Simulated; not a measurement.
# Y2O2Ca2, a composed functional: a self-consistent calculation at fixed positions

Program: an electronic-structure code (development build), plane waves with its own PAW datasets. The cell is a known structure type with other elements put in, at an estimated volume, with no exact symmetry. It was generated, and needn't be a real material.

## Input

Lengths are in Å, energies in eV and positions fractional. Keys for the starting density, mixing and convergence are left out.

```yaml
crystal:
  lattice:
    - [3.8645398, 0.03900492, -0.0151443]
    - [0.03900492, 3.94191736, 0.1041598]
    - [-0.02850867, 0.19606919, 7.35635103]
  atoms:
    - { symbol: "Y", position: [0.000328, 0.485559, 0.168969] }
    - { symbol: "Y", position: [0.499443, 0.012778, 0.837627] }
    - { symbol: O, position: [0.008167, 0.999815, 0.993035] }
    - { symbol: O, position: [0.465752, 0.509761, 0.001741] }
    - { symbol: Ca, position: [0.97044, 0.496305, 0.599324] }
    - { symbol: Ca, position: [0.524808, 0.000553, 0.35166] }
kpoints:
  mp_grid: { grid: [5, 5, 3], shift: [0.5, 0.0, 0.0] }
magnetization:
  spin_polarized: false
scf:
  occupations: { method: fermi_dirac }
  lower_state_search: "off"
hamiltonian:
  pseudopotentials: { kind: paw }
  xc: { exchange: { pbe: 0.11, rpbe: 0.89 }, correlation: pbe }
basis:
  ecutwfc: 420
```

## Result

- Free energy: -12490.8682 eV per cell, -2081.8114 eV per atom (its zero depends on the PAW datasets)
- Energy extrapolated to zero smearing: -12490.7952 eV per cell
- Valence electrons: 54
- k-points at the start of the run: 38
- Spin: not polarised

Electrons near each atom are the smooth valence density's integral over a sphere (radii in Å: Y 1.40, O 0.95, Ca 1.40). The spheres may overlap, only waves up to 11 Å⁻¹ are summed, and the values aren't ionic charges.

| Atom | Electrons |
|---|---|
| Y 1 | 9.11 |
| Y 2 | 9.06 |
| O 3 | 5.70 |
| O 4 | 5.70 |
| Ca 5 | 8.64 |
| Ca 6 | 8.70 |

Long-wave Fourier components of the smooth valence density, as its integral over the cell times exp(-iG·r), in electrons:

| h k l | d, Å | Re | Im |
|---|---|---|---|
| 0 0 1 | 7.348 | 8.44 | -1.96 |
| 0 1 0 | 3.937 | 0.05 | -0.97 |
| 1 0 0 | 3.864 | 0.05 | 0.86 |
| 0 0 2 | 3.674 | 4.17 | 0.72 |
| 0 1 1 | 3.550 | 1.55 | 2.21 |
| 1 0 -1 | 3.432 | -1.47 | -1.01 |
| 1 0 1 | 3.408 | -1.26 | -4.58 |
| 0 1 -1 | 3.396 | 1.52 | -2.24 |
| 1 1 0 | 2.786 | -11.2 | 0.14 |
| 0 1 2 | 2.760 | -2.95 | 19.3 |
| 1 -1 0 | 2.730 | -11.1 | 0.93 |
| 1 0 -2 | 2.674 | 2.63 | 16.0 |
| 1 0 2 | 2.651 | 2.91 | -17.9 |
| 1 1 1 | 2.633 | 11.0 | 2.04 |

This state isn't known to be the ground state.
